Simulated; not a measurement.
# K2InNaF6, PBEsol: a self-consistent calculation at fixed positions

Program: an electronic-structure code (development build), plane waves with its own PAW datasets. The cell is a known structure type with other elements put in, at an estimated volume. It was generated, and needn't be a real material.

## Input

Lengths are in Å, energies in eV and positions fractional. Keys for the starting density, mixing and convergence are left out.

```yaml
crystal:
  lattice:
    - [0.0, 4.373682, 4.373682]
    - [4.373682, 0.0, 4.373682]
    - [4.373682, 4.373682, 0.0]
  atoms:
    - { symbol: K, position: [0.25, 0.25, 0.25] }
    - { symbol: K, position: [0.75, 0.75, 0.75] }
    - { symbol: In, position: [0.0, 0.0, 0.0] }
    - { symbol: Na, position: [0.5, 0.5, 0.5] }
    - { symbol: F, position: [0.771, 0.229, 0.229] }
    - { symbol: F, position: [0.229, 0.771, 0.229] }
    - { symbol: F, position: [0.229, 0.771, 0.771] }
    - { symbol: F, position: [0.771, 0.229, 0.771] }
    - { symbol: F, position: [0.229, 0.229, 0.771] }
    - { symbol: F, position: [0.771, 0.771, 0.229] }
kpoints:
  mp_grid: { grid: [4, 4, 4], shift: [0.0, 0.0, 0.0] }
magnetization:
  spin_polarized: false
scf:
  occupations: { method: gaussian, width: 0.0735 }
  lower_state_search: "off"
hamiltonian:
  pseudopotentials: { kind: paw }
  xc: pbesol
basis:
  ecutwfc: 420
```

## Result

- Free energy: -14846.0350 eV per cell, -1484.6035 eV per atom (its zero depends on the PAW datasets)
- Energy extrapolated to zero smearing: -14846.0350 eV per cell
- Valence electrons: 82
- k-points at the start of the run: 8
- Spin: not polarised

Electrons near each atom are the smooth valence density's integral over a sphere (radii in Å: K 1.40, In 1.40, Na 1.40, F 0.96). The spheres may overlap, only waves up to 11 Å⁻¹ are summed, and the values aren't ionic charges.

| Atom | Electrons |
|---|---|
| K 1 | 7.78 |
| K 2 | 7.78 |
| In 3 | 12.20 |
| Na 4 | 8.31 |
| F 5 | 6.72 |
| F 6 | 6.72 |
| F 7 | 6.72 |
| F 8 | 6.72 |
| F 9 | 6.72 |
| F 10 | 6.72 |

Long-wave Fourier components of the smooth valence density, as its integral over the cell times exp(-iG·r), in electrons:

| h k l | d, Å | Re | Im |
|---|---|---|---|
| 0 1 0 | 5.050 | 7.56 | 0.00 |
| 1 0 0 | 5.050 | 7.56 | 0.00 |
| 0 0 1 | 5.050 | 7.56 | 0.00 |
| 1 1 1 | 5.050 | 7.56 | 0.00 |
| 0 1 1 | 4.374 | 17.2 | 0.00 |
| 1 0 1 | 4.374 | 17.2 | 0.00 |
| 1 1 0 | 4.374 | 17.2 | 0.00 |
| 0 1 -1 | 3.093 | 14.3 | 0.00 |
| 1 0 -1 | 3.093 | 14.3 | 0.00 |
| 1 2 1 | 3.093 | 14.3 | 0.00 |
| 1 -1 0 | 3.093 | 14.3 | 0.00 |
| 2 1 1 | 3.093 | 14.3 | 0.00 |
| 1 1 2 | 3.093 | 14.3 | 0.00 |
| 0 2 1 | 2.637 | -0.84 | 0.00 |

This state isn't known to be the ground state.
